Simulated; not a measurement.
# DyH2, BLYP: a self-consistent calculation at fixed positions

Program: an electronic-structure code (development build), plane waves with its own PAW datasets. The cell is a known structure type with other elements put in, at an estimated volume. It was generated, and needn't be a real material.

## Input

Lengths are in Å, energies in eV and positions fractional. Keys for the starting density, mixing and convergence are left out.

```yaml
crystal:
  lattice:
    - [0.0, 2.600851, 2.600851]
    - [2.600851, 0.0, 2.600851]
    - [2.600851, 2.600851, 0.0]
  atoms:
    - { symbol: Dy, position: [0.0, 0.0, 0.0] }
    - { symbol: H, position: [0.25, 0.25, 0.25] }
    - { symbol: H, position: [0.75, 0.75, 0.75] }
kpoints:
  mp_grid: { grid: [6, 6, 6], shift: [0.0, 0.0, 0.0] }
magnetization:
  spin_polarized: false
scf:
  occupations: { method: fermi_dirac, width: 0.018 }
  lower_state_search: "off"
hamiltonian:
  pseudopotentials: { kind: paw }
  xc: blyp
basis:
  ecutwfc: 420
```

## Result

- Free energy: -10657.2767 eV per cell, -3552.4256 eV per atom (its zero depends on the PAW datasets)
- Energy extrapolated to zero smearing: -10657.2552 eV per cell
- Valence electrons: 22
- k-points at the start of the run: 16
- Spin: not polarised

Electrons near each atom are the smooth valence density's integral over a sphere (radii in Å: Dy 1.40, H 0.66). The spheres may overlap, only waves up to 11 Å⁻¹ are summed, and the values aren't ionic charges.

| Atom | Electrons |
|---|---|
| Dy 1 | 17.91 |
| H 2 | 0.72 |
| H 3 | 0.72 |

Long-wave Fourier components of the smooth valence density, as its integral over the cell times exp(-iG·r), in electrons:

| h k l | d, Å | Re | Im |
|---|---|---|---|
| 0 0 1 | 3.003 | 12.7 | 0.00 |
| 0 1 0 | 3.003 | 12.7 | 0.00 |
| 1 0 0 | 3.003 | 12.7 | 0.00 |
| 1 1 1 | 3.003 | 12.7 | 0.00 |
| 0 1 1 | 2.601 | 9.94 | 0.00 |
| 1 0 1 | 2.601 | 9.94 | 0.00 |
| 1 1 0 | 2.601 | 9.94 | 0.00 |
| 0 1 -1 | 1.839 | 8.67 | 0.00 |
| 1 0 -1 | 1.839 | 8.67 | 0.00 |
| 1 1 2 | 1.839 | 8.67 | 0.00 |
| 1 2 1 | 1.839 | 8.67 | 0.00 |
| 1 -1 0 | 1.839 | 8.67 | 0.00 |
| 2 1 1 | 1.839 | 8.67 | 0.00 |
| 0 1 2 | 1.568 | 5.99 | 0.00 |

A later search on this cell and these settings reached a state 20 meV per atom lower, so the state above isn't the ground state.
